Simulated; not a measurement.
# Ru4S8, r2SCAN: a self-consistent calculation at fixed positions

Program: an electronic-structure code (development build), plane waves with its own PAW datasets. The cell is a crystal's, with a point defect. It was generated, and needn't be a real material.

## Input

Lengths are in Å, energies in eV and positions fractional. Keys for the starting density, mixing and convergence are left out.

```yaml
crystal:
  lattice:
    - [6.677571, 0.008532, -0.001373]
    - [0.008532, 6.695627, -0.008344]
    - [-0.001373, -0.008344, 6.538449]
  atoms:
    - { symbol: Ru, position: [0.970104, 0.008562, 0.014694] }
    - { symbol: S, position: [0.502365, 0.007572, 0.476525] }
    - { symbol: Ru, position: [0.484653, 0.504459, 0.01855] }
    - { symbol: Ru, position: [0.965792, 0.511406, 0.561386] }
    - { symbol: S, position: [0.667152, 0.651392, 0.624598] }
    - { symbol: S, position: [0.886159, 0.367438, 0.120367] }
    - { symbol: S, position: [0.119169, 0.894852, 0.360391] }
    - { symbol: S, position: [0.370244, 0.071085, 0.947753] }
    - { symbol: S, position: [0.362517, 0.364294, 0.34984] }
    - { symbol: Ru, position: [0.08756, 0.602317, 0.862885] }
    - { symbol: S, position: [0.885717, 0.118684, 0.660589] }
    - { symbol: S, position: [0.613111, 0.922569, 0.174587] }
kpoints:
  mp_grid: { grid: [3, 3, 3], shift: [0.0, 0.0, 0.5] }
magnetization:
  spin_polarized: false
scf:
  occupations: { method: fermi_dirac }
  lower_state_search: "off"
hamiltonian:
  pseudopotentials: { kind: paw }
  xc: r2scan
basis:
  ecutwfc: 500
```

## Result

- Free energy: -30798.1034 eV per cell, -2566.5086 eV per atom (its zero depends on the PAW datasets)
- Energy extrapolated to zero smearing: -30797.8934 eV per cell
- Valence electrons: 112
- k-points at the start of the run: 14
- Spin: not polarised

Electrons near each atom are the smooth valence density's integral over a sphere (radii in Å: Ru 1.40, S 1.32). The spheres may overlap, only waves up to 11 Å⁻¹ are summed, and the values aren't ionic charges.

| Atom | Electrons |
|---|---|
| Ru 1 | 14.70 |
| S 2 | 5.00 |
| Ru 3 | 14.50 |
| Ru 4 | 15.03 |
| S 5 | 5.15 |
| S 6 | 5.05 |
| S 7 | 4.94 |
| S 8 | 4.97 |
| S 9 | 4.97 |
| Ru 10 | 14.88 |
| S 11 | 4.99 |
| S 12 | 5.14 |

Long-wave Fourier components of the smooth valence density, as its integral over the cell times exp(-iG·r), in electrons:

| h k l | d, Å | Re | Im |
|---|---|---|---|
| 0 1 0 | 6.696 | -13.7 | 5.28 |
| 1 0 0 | 6.678 | 19.1 | 0.29 |
| 0 0 1 | 6.538 | 17.7 | 6.02 |
| 1 1 0 | 4.734 | 1.97 | 7.89 |
| 1 -1 0 | 4.722 | -1.32 | -0.28 |
| 0 1 -1 | 4.684 | 10.4 | 12.3 |
| 1 0 -1 | 4.673 | -2.34 | -20.3 |
| 0 1 1 | 4.672 | -2.81 | -12.2 |
| 1 0 1 | 4.671 | -3.23 | 8.75 |
| 1 1 -1 | 3.838 | 29.9 | 15.4 |
| 1 -1 1 | 3.831 | 20.5 | -6.25 |
| 1 1 1 | 3.831 | 22.6 | -0.23 |
| 1 -1 -1 | 3.825 | 17.8 | 17.8 |
| 0 2 0 | 3.348 | 39.9 | -10.4 |

This state isn't known to be the ground state.
